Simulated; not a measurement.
# Sr6Ga2N6, PBE: a self-consistent calculation at fixed positions

Program: an electronic-structure code (development build), plane waves with its own PAW datasets. The cell is strained, with displaced atoms. It was generated, and needn't be a real material.

## Input

Lengths are in Å, energies in eV and positions fractional. Keys for the starting density, mixing and convergence are left out.

```yaml
crystal:
  lattice:
    - [7.666892, -0.084931, 0.077751]
    - [-3.906999, 6.633331, -0.042368]
    - [0.055464, -0.002877, 5.341393]
  atoms:
    - { symbol: Sr, position: [0.329166, 0.275146, 0.282023] }
    - { symbol: Sr, position: [0.049222, 0.333046, 0.765019] }
    - { symbol: Sr, position: [0.700333, 0.06701, 0.258105] }
    - { symbol: Sr, position: [0.651969, 0.737735, 0.702545] }
    - { symbol: Sr, position: [0.912654, 0.65541, 0.233951] }
    - { symbol: Sr, position: [0.282212, 0.916176, 0.755858] }
    - { symbol: Ga, position: [0.3288, 0.678754, 0.264457] }
    - { symbol: Ga, position: [0.677705, 0.34422, 0.767984] }
    - { symbol: "N", position: [0.116304, 0.418453, 0.232477] }
    - { symbol: "N", position: [0.673752, 0.087423, 0.774021] }
    - { symbol: "N", position: [0.632042, 0.697342, 0.245317] }
    - { symbol: "N", position: [0.88064, 0.580177, 0.739904] }
    - { symbol: "N", position: [0.350656, 0.94301, 0.229477] }
    - { symbol: "N", position: [0.421172, 0.303595, 0.761629] }
kpoints:
  mp_grid: { grid: [3, 3, 4], shift: [0.5, 0.0, 0.5] }
magnetization:
  spin_polarized: false
scf:
  occupations: { method: fermi_dirac }
  lower_state_search: "off"
hamiltonian:
  pseudopotentials: { kind: paw }
  xc: pbe
basis:
  ecutwfc: 420
```

## Result

- Free energy: -31141.5886 eV per cell, -2224.3992 eV per atom (its zero depends on the PAW datasets)
- Energy extrapolated to zero smearing: -31141.5830 eV per cell
- Valence electrons: 116
- k-points at the start of the run: 18
- Spin: not polarised

Electrons near each atom are the smooth valence density's integral over a sphere (radii in Å: Sr 1.40, Ga 1.40, N 1.02). The spheres may overlap, only waves up to 11 Å⁻¹ are summed, and the values aren't ionic charges.

| Atom | Electrons |
|---|---|
| Sr 1 | 8.16 |
| Sr 2 | 8.14 |
| Sr 3 | 8.22 |
| Sr 4 | 8.16 |
| Sr 5 | 8.17 |
| Sr 6 | 8.15 |
| Ga 7 | 12.67 |
| Ga 8 | 13.49 |
| N 9 | 4.81 |
| N 10 | 4.77 |
| N 11 | 4.69 |
| N 12 | 4.94 |
| N 13 | 4.74 |
| N 14 | 4.77 |

Long-wave Fourier components of the smooth valence density, as the integral over the cell of the density times exp(-iG·r), in electrons:

| h k l | d, Å | Re | Im |
|---|---|---|---|
| 1 -1 0 | 6.690 | -14.4 | -0.87 |
| 0 1 0 | 6.590 | -10.7 | 0.53 |
| 1 0 0 | 6.562 | -14.4 | 3.04 |
| 0 0 1 | 5.341 | -0.06 | -0.16 |
| 1 -1 1 | 4.212 | 13.9 | -3.83 |
| 1 0 1 | 4.178 | -17.4 | 1.46 |
| 0 1 -1 | 4.151 | -18.4 | -1.75 |
| 0 1 1 | 4.148 | 18.6 | -4.01 |
| 1 -1 -1 | 4.137 | -21.1 | -0.58 |
| 1 0 -1 | 4.108 | 21.2 | -0.13 |
| 1 -2 0 | 3.848 | -4.93 | 1.93 |
| 2 -1 0 | 3.832 | 1.97 | 2.11 |
| 1 1 0 | 3.775 | -8.52 | -2.67 |
| 2 -2 0 | 3.345 | -12.1 | -2.14 |

This state isn't known to be the ground state.
